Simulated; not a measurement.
# Ni6P4Yb, PBE: a self-consistent calculation at fixed positions

Program: an electronic-structure code (development build), plane waves with its own PAW datasets. The cell is a slab in vacuum. It was generated, and needn't be a real material.

## Input

Lengths are in Å, energies in eV and positions fractional. Keys for the starting density, mixing and convergence are left out.

```yaml
crystal:
  lattice:
    - [6.768939, 0.0, 0.0]
    - [-3.55339, -6.915613, 0.0]
    - [0.0, 0.0, 15.713321]
  atoms:
    - { symbol: Ni, position: [0.08822, 0.55197, 0.168498] }
    - { symbol: Ni, position: [0.458716, 0.558092, 0.17775] }
    - { symbol: Ni, position: [0.118955, 0.243532, 0.088469] }
    - { symbol: P, position: [0.76252, 0.100836, 0.056424] }
    - { symbol: P, position: [0.317613, 0.099899, 0.066939] }
    - { symbol: P, position: [0.691176, 0.416834, 0.15107] }
    - { symbol: P, position: [0.297587, 0.593786, 0.052381] }
    - { symbol: Yb, position: [0.906025, 0.83767, 0.124261] }
    - { symbol: Ni, position: [0.538962, 0.444356, 0.0088] }
    - { symbol: Ni, position: [0.914087, 0.44705, 0.011297] }
    - { symbol: Ni, position: [0.461191, 0.891256, 0.133144] }
kpoints:
  mp_grid: { grid: [3, 3, 1], shift: [0.5, 0.5, 0.0] }
magnetization:
  spin_polarized: false
scf:
  occupations: { method: fermi_dirac }
  lower_state_search: "off"
hamiltonian:
  pseudopotentials: { kind: paw }
  xc: pbe
basis:
  ecutwfc: 420
```

## Result

- Free energy: -51852.0649 eV per cell, -4713.8241 eV per atom (its zero depends on the PAW datasets)
- Energy extrapolated to zero smearing: -51851.8634 eV per cell
- Valence electrons: 152
- k-points at the start of the run: 5
- Spin: not polarised

Electrons near each atom are the smooth valence density's integral over a sphere (radii in Å: Ni 1.38, P 1.39, Yb 1.40). The spheres may overlap, only waves up to 11 Å⁻¹ are summed, and the values aren't ionic charges.

| Atom | Electrons |
|---|---|
| Ni 1 | 17.53 |
| Ni 2 | 17.51 |
| Ni 3 | 17.81 |
| P 4 | 4.45 |
| P 5 | 4.48 |
| P 6 | 4.34 |
| P 7 | 4.61 |
| Yb 8 | 22.00 |
| Ni 9 | 17.28 |
| Ni 10 | 17.35 |
| Ni 11 | 17.47 |

Long-wave Fourier components of the smooth valence density, as its integral over the cell times exp(-iG·r), in electrons:

| h k l | d, Å | Re | Im |
|---|---|---|---|
| 0 0 1 | 15.713 | 112 | -82.0 |
| 0 0 2 | 7.857 | 28.8 | -100 |
| 0 1 0 | 6.916 | -38.8 | 7.84 |
| 0 1 1 | 6.330 | -9.38 | 10.0 |
| 0 1 -1 | 6.330 | -46.5 | -17.0 |
| 1 -1 0 | 6.138 | 7.85 | 10.2 |
| 1 0 0 | 6.021 | 6.01 | -3.72 |
| 1 -1 1 | 5.717 | 20.7 | -2.22 |
| 1 -1 -1 | 5.717 | -7.59 | 7.67 |
| 1 0 1 | 5.622 | -2.60 | -1.28 |
| 1 0 -1 | 5.622 | 16.6 | 4.20 |
| 0 0 3 | 5.238 | -28.0 | -53.5 |
| 0 1 2 | 5.191 | 6.39 | -20.0 |
| 0 1 -2 | 5.191 | -28.5 | -31.8 |

This state isn't known to be the ground state.
